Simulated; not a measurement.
# Os4Th2, a composed functional: a self-consistent calculation at fixed positions

Program: an electronic-structure code (development build), plane waves with its own PAW datasets. The cell is a known structure type with other elements put in, at an estimated volume. It was generated, and needn't be a real material.

## Input

Lengths are in Å, energies in eV and positions fractional. Keys for the starting density, mixing and convergence are left out.

```yaml
crystal:
  lattice:
    - [0.0, 3.79762, 3.79762]
    - [3.79762, 0.0, 3.79762]
    - [3.79762, 3.79762, 0.0]
  atoms:
    - { symbol: Os, position: [0.625, 0.625, 0.625] }
    - { symbol: Os, position: [0.125, 0.625, 0.625] }
    - { symbol: Os, position: [0.625, 0.625, 0.125] }
    - { symbol: Os, position: [0.625, 0.125, 0.625] }
    - { symbol: Th, position: [0.0, 0.0, 0.0] }
    - { symbol: Th, position: [0.25, 0.25, 0.25] }
kpoints:
  mp_grid: { grid: [4, 4, 4], shift: [0.0, 0.0, 0.0] }
magnetization:
  spin_polarized: false
scf:
  occupations: { method: fermi_dirac }
  lower_state_search: "off"
hamiltonian:
  pseudopotentials: { kind: paw }
  xc: { exchange: { slater: 0.68, rpbe: 0.32 }, correlation: pbe }
basis:
  ecutwfc: 420
```

## Result

- Free energy: -70436.2730 eV per cell, -11739.3788 eV per atom (its zero depends on the PAW datasets)
- Energy extrapolated to zero smearing: -70436.1919 eV per cell
- Valence electrons: 88
- k-points at the start of the run: 8
- Spin: not polarised

Electrons near each atom are the smooth valence density's integral over a sphere (radii in Å: Os 1.40, Th 1.40). The spheres may overlap, only waves up to 11 Å⁻¹ are summed, and the values aren't ionic charges.

| Atom | Electrons |
|---|---|
| Os 1 | 15.07 |
| Os 2 | 15.07 |
| Os 3 | 15.07 |
| Os 4 | 15.07 |
| Th 5 | 8.76 |
| Th 6 | 8.76 |

Long-wave Fourier components of the smooth valence density, as its integral over the cell times exp(-iG·r), in electrons:

| h k l | d, Å | Re | Im |
|---|---|---|---|
| 0 1 0 | 4.385 | -10.3 | 10.3 |
| 1 0 0 | 4.385 | -10.3 | 10.3 |
| 0 0 1 | 4.385 | -10.3 | 10.3 |
| 1 1 1 | 4.385 | -10.3 | -10.3 |
| 0 1 -1 | 2.685 | 5.76 | 0.00 |
| 1 0 -1 | 2.685 | 5.76 | 0.00 |
| 1 1 2 | 2.685 | 5.76 | 0.00 |
| 1 2 1 | 2.685 | 5.76 | 0.00 |
| 1 -1 0 | 2.685 | 5.76 | 0.00 |
| 2 1 1 | 2.685 | 5.76 | 0.00 |
| 0 2 1 | 2.290 | 10.9 | 10.9 |
| 2 0 1 | 2.290 | 10.9 | 10.9 |
| 2 2 1 | 2.290 | 10.9 | -10.9 |
| 0 1 2 | 2.290 | 10.9 | 10.9 |

This state isn't known to be the ground state.
